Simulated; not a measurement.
# ReCl6Ag6, a composed functional: a self-consistent calculation at fixed positions

Program: an electronic-structure code (development build), plane waves with its own PAW datasets. The system is an isolated atom, molecule or cluster in a periodic box.

## Input

Lengths are in Å, energies in eV and positions fractional. Keys for the starting density, mixing and convergence are left out.

```yaml
crystal:
  lattice:
    - [18.293666, 0.0, 0.0]
    - [0.0, 18.293666, 0.0]
    - [0.0, 0.0, 18.293666]
  atoms:
    - { symbol: Re, position: [0.5, 0.5, 0.5], spin: 2 }
    - { symbol: Cl, position: [0.564106782, 0.582196508, 0.42628274] }
    - { symbol: Cl, position: [0.603255417, 0.485590394, 0.573656759] }
    - { symbol: Cl, position: [0.435928873, 0.417782907, 0.573656759] }
    - { symbol: Cl, position: [0.396780237, 0.514389021, 0.42628274] }
    - { symbol: Cl, position: [0.539166463, 0.403383594, 0.42628274] }
    - { symbol: Cl, position: [0.460869192, 0.596595821, 0.573656759] }
    - { symbol: Ag, position: [0.321727526, 0.602925755, 0.561378112] }
    - { symbol: Ag, position: [0.678308129, 0.39705366, 0.438561387] }
    - { symbol: Ag, position: [0.5, 0.29414849, 0.561378112] }
    - { symbol: Ag, position: [0.678272474, 0.602925755, 0.561378112] }
    - { symbol: Ag, position: [0.500035654, 0.705830925, 0.438561387] }
    - { symbol: Ag, position: [0.32176318, 0.39705366, 0.438561387] }
kpoints:
  mp_grid: { grid: [1, 1, 1], shift: [0.0, 0.0, 0.0] }
magnetization:
  spin_polarized: true
scf:
  occupations: { method: fermi_dirac }
hamiltonian:
  pseudopotentials: { kind: paw }
  xc: { exchange: { rpbe: 0.69, b88: 0.31 }, correlation: vwn5 }
total_charge: -1
basis:
  ecutwfc: 420
```

## Result

- Free energy: -63523.8083 eV per cell, -4886.4468 eV per atom (its zero depends on the PAW datasets)
- Energy extrapolated to zero smearing: -63523.6176 eV per cell
- Valence electrons: 172
- k-points at the start of the run: 1
- Spin: collinear
- Total spin moment of the cell: about 0.2 μB

Electrons near each atom are the smooth valence density's integral over a sphere (radii in Å: Re 1.40, Cl 1.28, Ag 1.40). The spheres may overlap, only waves up to 11 Å⁻¹ are summed, and the values aren't ionic charges. The spin moments are the program's own, from other spheres that don't overlap.

| Atom | Electrons | Spin moment, μB |
|---|---|---|
| Re 1 | 13.83 | 0.69 |
| Cl 2 | 6.30 | 0.01 |
| Cl 3 | 6.30 | 0.01 |
| Cl 4 | 6.30 | 0.01 |
| Cl 5 | 6.30 | 0.01 |
| Cl 6 | 6.30 | 0.01 |
| Cl 7 | 6.30 | 0.01 |
| Ag 8 | 17.84 | -0.03 |
| Ag 9 | 17.84 | -0.03 |
| Ag 10 | 17.84 | -0.03 |
| Ag 11 | 17.84 | -0.03 |
| Ag 12 | 17.84 | -0.03 |
| Ag 13 | 17.84 | -0.03 |

Long-wave Fourier components of the smooth valence density, as its integral over the cell times exp(-iG·r), in electrons:

| h k l | d, Å | Re | Im |
|---|---|---|---|
| 0 0 1 | 18.294 | -157 | -0.03 |
| 0 1 0 | 18.294 | -122 | -0.01 |
| 1 0 0 | 18.294 | -122 | 0.01 |
| 0 1 1 | 12.936 | 108 | 0.02 |
| 0 1 -1 | 12.936 | 115 | -0.01 |
| 1 0 1 | 12.936 | 112 | 0.01 |
| 1 0 -1 | 12.936 | 111 | -0.03 |
| 1 1 0 | 12.936 | 82.9 | 0.00 |
| 1 -1 0 | 12.936 | 82.9 | -0.01 |
| 1 1 1 | 10.562 | -81.0 | -0.01 |
| 1 1 -1 | 10.562 | -70.0 | 0.01 |
| 1 -1 1 | 10.562 | -69.2 | 0.00 |
| 1 -1 -1 | 10.562 | -81.7 | 0.03 |
| 0 0 2 | 9.147 | 115 | 0.04 |

This state isn't known to be the ground state.
